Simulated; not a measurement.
# IrO2Rh, RPBE: a self-consistent calculation at fixed positions

Program: an electronic-structure code (development build), plane waves with its own PAW datasets. The cell is a known structure type with other elements put in, at an estimated volume. It was generated, and needn't be a real material.

## Input

Lengths are in Å, energies in eV and positions fractional. Keys for the starting density, mixing and convergence are left out.

```yaml
crystal:
  lattice:
    - [2.981635, 0.0, 0.0]
    - [-1.490817, 2.582174, 0.0]
    - [0.0, -1.721446, 4.982866]
  atoms:
    - { symbol: Ir, position: [0.0, 0.0, 0.0] }
    - { symbol: O, position: [0.234, 0.468, 0.702] }
    - { symbol: O, position: [0.766, 0.532, 0.298] }
    - { symbol: Rh, position: [0.5, 0.0, 0.5] }
kpoints:
  mp_grid: { grid: [7, 7, 4], shift: [0.0, 0.0, 0.0] }
magnetization:
  spin_polarized: false
scf:
  occupations: { method: fermi_dirac, width: 0.0523 }
  lower_state_search: "off"
hamiltonian:
  pseudopotentials: { kind: paw }
  xc: rpbe
basis:
  ecutwfc: 420
```

## Result

- Free energy: -19488.5214 eV per cell, -4872.1304 eV per atom (its zero depends on the PAW datasets)
- Energy extrapolated to zero smearing: -19488.4975 eV per cell
- Valence electrons: 46
- k-points at the start of the run: 60
- Spin: not polarised

Electrons near each atom are the smooth valence density's integral over a sphere (radii in Å: Ir 1.40, O 0.95, Rh 1.40). The spheres may overlap, only waves up to 11 Å⁻¹ are summed, and the values aren't ionic charges.

| Atom | Electrons |
|---|---|
| Ir 1 | 15.92 |
| O 2 | 5.79 |
| O 3 | 5.79 |
| Rh 4 | 17.24 |

Long-wave Fourier components of the smooth valence density, as its integral over the cell times exp(-iG·r), in electrons:

| h k l | d, Å | Re | Im |
|---|---|---|---|
| 0 0 1 | 4.983 | -3.49 | 0.00 |
| 1 0 0 | 2.545 | -0.13 | 0.00 |
| 1 -1 0 | 2.545 | -0.13 | 0.00 |
| 0 1 -1 | 2.545 | -0.13 | 0.00 |
| 0 0 2 | 2.491 | 10.8 | 0.00 |
| 0 1 0 | 2.441 | 9.40 | 0.00 |
| 1 0 -1 | 2.441 | 9.39 | 0.00 |
| 1 -1 1 | 2.441 | 9.39 | 0.00 |
| 1 0 1 | 2.124 | 19.6 | 0.00 |
| 1 -1 -1 | 2.124 | 19.6 | 0.00 |
| 0 1 -2 | 2.124 | 19.6 | 0.00 |
| 0 1 1 | 1.954 | 1.87 | 0.00 |
| 1 0 -2 | 1.954 | 1.86 | 0.00 |
| 1 -1 2 | 1.954 | 1.86 | 0.00 |

This state isn't known to be the ground state.
